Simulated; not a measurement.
# Li6Sm2Bi4, PBE: a self-consistent calculation at fixed positions

Program: an electronic-structure code (development build), plane waves with its own PAW datasets. The cell is a known structure type with other elements put in, at an estimated volume. It was generated, and needn't be a real material.

## Input

Lengths are in Å, energies in eV and positions fractional. Keys for the starting density, mixing and convergence are left out.

```yaml
crystal:
  lattice:
    - [0.0, 8.0088125, 0.0]
    - [-2.31194695, 4.00440625, 7.38953236]
    - [2.31194695, 4.00440625, 7.38953236]
  atoms:
    - { symbol: Li, position: [0.00985, 0.32355, 0.32345], spin: 0.0 }
    - { symbol: Li, position: [0.50985, 0.82355, 0.82345], spin: 0.0 }
    - { symbol: Li, position: [0.49015, 0.17645, 0.17655], spin: 0.0 }
    - { symbol: Li, position: [0.99015, 0.67645, 0.67655], spin: 0.0 }
    - { symbol: Li, position: [0.25, 0.75, 0.75], spin: 0.0 }
    - { symbol: Li, position: [0.75, 0.25, 0.25], spin: 0.0 }
    - { symbol: Sm, position: [0.0, 0.0, 0.0], spin: 5.0 }
    - { symbol: Sm, position: [0.5, 0.5, 0.5], spin: -5.0 }
    - { symbol: Bi, position: [0.20671, 0.12669, 0.12659], spin: 0.0 }
    - { symbol: Bi, position: [0.70671, 0.62669, 0.62659], spin: 0.0 }
    - { symbol: Bi, position: [0.29329, 0.37331, 0.37341], spin: 0.0 }
    - { symbol: Bi, position: [0.79329, 0.87331, 0.87341], spin: 0.0 }
kpoints:
  mp_grid: { grid: [3, 4, 4], shift: [0.5, 0.5, 0.5] }
magnetization:
  spin_polarized: true
scf:
  occupations: { method: gaussian, width: 0.0109 }
hamiltonian:
  pseudopotentials: { kind: paw }
  xc: pbe
basis:
  ecutwfc: 420
```

## Result

- Free energy: -67311.2786 eV per cell, -5609.2732 eV per atom (its zero depends on the PAW datasets)
- Energy extrapolated to zero smearing: -67311.2786 eV per cell
- Valence electrons: 110
- k-points at the start of the run: 24
- Spin: collinear
- Total spin moment of the cell: about 0.0 μB

Electrons near each atom are the smooth valence density's integral over a sphere (radii in Å: Li 1.40, Sm 1.40, Bi 1.40). The spheres may overlap, only waves up to 11 Å⁻¹ are summed, and the values aren't ionic charges. The spin moments are the program's own, from other spheres that don't overlap.

| Atom | Electrons | Spin moment, μB |
|---|---|---|
| Li 1 | 2.79 | 0.01 |
| Li 2 | 2.79 | -0.01 |
| Li 3 | 2.79 | -0.01 |
| Li 4 | 2.79 | 0.01 |
| Li 5 | 2.54 | 0.00 |
| Li 6 | 2.54 | 0.00 |
| Sm 7 | 13.71 | 5.58 |
| Sm 8 | 13.71 | -5.58 |
| Bi 9 | 13.04 | 0.02 |
| Bi 10 | 13.04 | -0.02 |
| Bi 11 | 13.04 | -0.02 |
| Bi 12 | 13.04 | 0.02 |

Long-wave Fourier components of the smooth valence density, as its integral over the cell times exp(-iG·r), in electrons:

| h k l | d, Å | Re | Im |
|---|---|---|---|
| 0 1 1 | 7.389 | 15.3 | 0.00 |
| 1 0 1 | 4.004 | 1.18 | 0.00 |
| 1 1 0 | 4.004 | 1.16 | 0.00 |
| 2 1 1 | 4.004 | 1.21 | 0.00 |
| 0 2 2 | 3.695 | -16.2 | 0.00 |
| 1 0 -1 | 3.521 | 45.4 | 0.00 |
| 1 1 2 | 3.521 | -7.78 | 0.00 |
| 1 -1 0 | 3.521 | 45.4 | 0.00 |
| 1 2 1 | 3.521 | -7.77 | 0.00 |
| 2 0 0 | 3.521 | -7.74 | 0.00 |
| 2 2 2 | 3.521 | 45.4 | 0.00 |
| 1 2 3 | 2.716 | 29.3 | 0.00 |
| 1 -1 -2 | 2.716 | 39.1 | 0.00 |
| 1 3 2 | 2.716 | 29.3 | 0.00 |

This state isn't known to be the ground state. An open f shell has many self-consistent states, and a run often ends in a higher one.
